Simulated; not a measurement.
# In3SbSr2As4, r2SCAN: a self-consistent calculation at fixed positions

Program: an electronic-structure code (development build), plane waves with its own PAW datasets. The cell is a crystal's, with a point defect. It was generated, and needn't be a real material.

## Input

Lengths are in Å, energies in eV and positions fractional. Keys for the starting density, mixing and convergence are left out.

```yaml
crystal:
  lattice:
    - [2.041882, 3.51135, -0.036251]
    - [-2.036519, 3.508254, -0.006447]
    - [-0.127838, -0.105738, 17.622145]
  atoms:
    - { symbol: In, position: [0.34683, 0.343101, 0.174031] }
    - { symbol: In, position: [0.663796, 0.655978, 0.672529] }
    - { symbol: In, position: [0.295009, 0.347373, 0.327076] }
    - { symbol: Sb, position: [0.663378, 0.664458, 0.823406] }
    - { symbol: Sr, position: [0.003124, 0.018047, 0.000642] }
    - { symbol: Sr, position: [0.974338, 0.029157, 0.504403] }
    - { symbol: As, position: [0.338898, 0.31445, 0.609337] }
    - { symbol: As, position: [0.68547, 0.649992, 0.109686] }
    - { symbol: As, position: [0.398873, 0.263617, 0.880293] }
    - { symbol: As, position: [0.648923, 0.670243, 0.38945] }
kpoints:
  mp_grid: { grid: [5, 5, 1], shift: [0.5, 0.5, 0.5] }
magnetization:
  spin_polarized: false
scf:
  occupations: { method: fermi_dirac }
  lower_state_search: "off"
hamiltonian:
  pseudopotentials: { kind: paw }
  xc: r2scan
basis:
  ecutwfc: 500
```

## Result

- Free energy: -49907.3845 eV per cell, -4990.7384 eV per atom (its zero depends on the PAW datasets)
- Energy extrapolated to zero smearing: -49907.3355 eV per cell
- Valence electrons: 134
- k-points at the start of the run: 13
- Spin: not polarised

Electrons near each atom are the smooth valence density's integral over a sphere (radii in Å: In 1.40, Sb 1.40, Sr 1.40, As 1.40). The spheres may overlap, only waves up to 11 Å⁻¹ are summed, and the values aren't ionic charges.

| Atom | Electrons |
|---|---|
| In 1 | 11.60 |
| In 2 | 11.63 |
| In 3 | 11.60 |
| Sb 4 | 13.36 |
| Sr 5 | 8.11 |
| Sr 6 | 8.13 |
| As 7 | 14.36 |
| As 8 | 14.35 |
| As 9 | 14.43 |
| As 10 | 14.33 |

Long-wave Fourier components of the smooth valence density, as its integral over the cell times exp(-iG·r), in electrons:

| h k l | d, Å | Re | Im |
|---|---|---|---|
| 0 0 1 | 17.620 | -0.07 | 2.68 |
| 0 0 2 | 8.810 | -2.18 | 0.98 |
| 0 0 3 | 5.873 | -3.58 | -1.46 |
| 0 0 4 | 4.405 | -46.7 | -5.98 |
| 1 0 0 | 3.528 | -32.1 | 4.63 |
| 0 1 0 | 3.524 | -26.1 | -2.61 |
| 0 0 5 | 3.524 | 3.55 | -2.74 |
| 1 1 0 | 3.510 | -28.6 | -3.87 |
| 1 0 -1 | 3.472 | 3.24 | 8.21 |
| 0 1 1 | 3.460 | 1.57 | 4.20 |
| 0 1 -1 | 3.451 | 2.26 | -3.91 |
| 1 1 -1 | 3.450 | -2.24 | 0.88 |
| 1 0 1 | 3.447 | -6.30 | -1.15 |
| 1 1 1 | 3.434 | 3.22 | -1.23 |

This state isn't known to be the ground state.
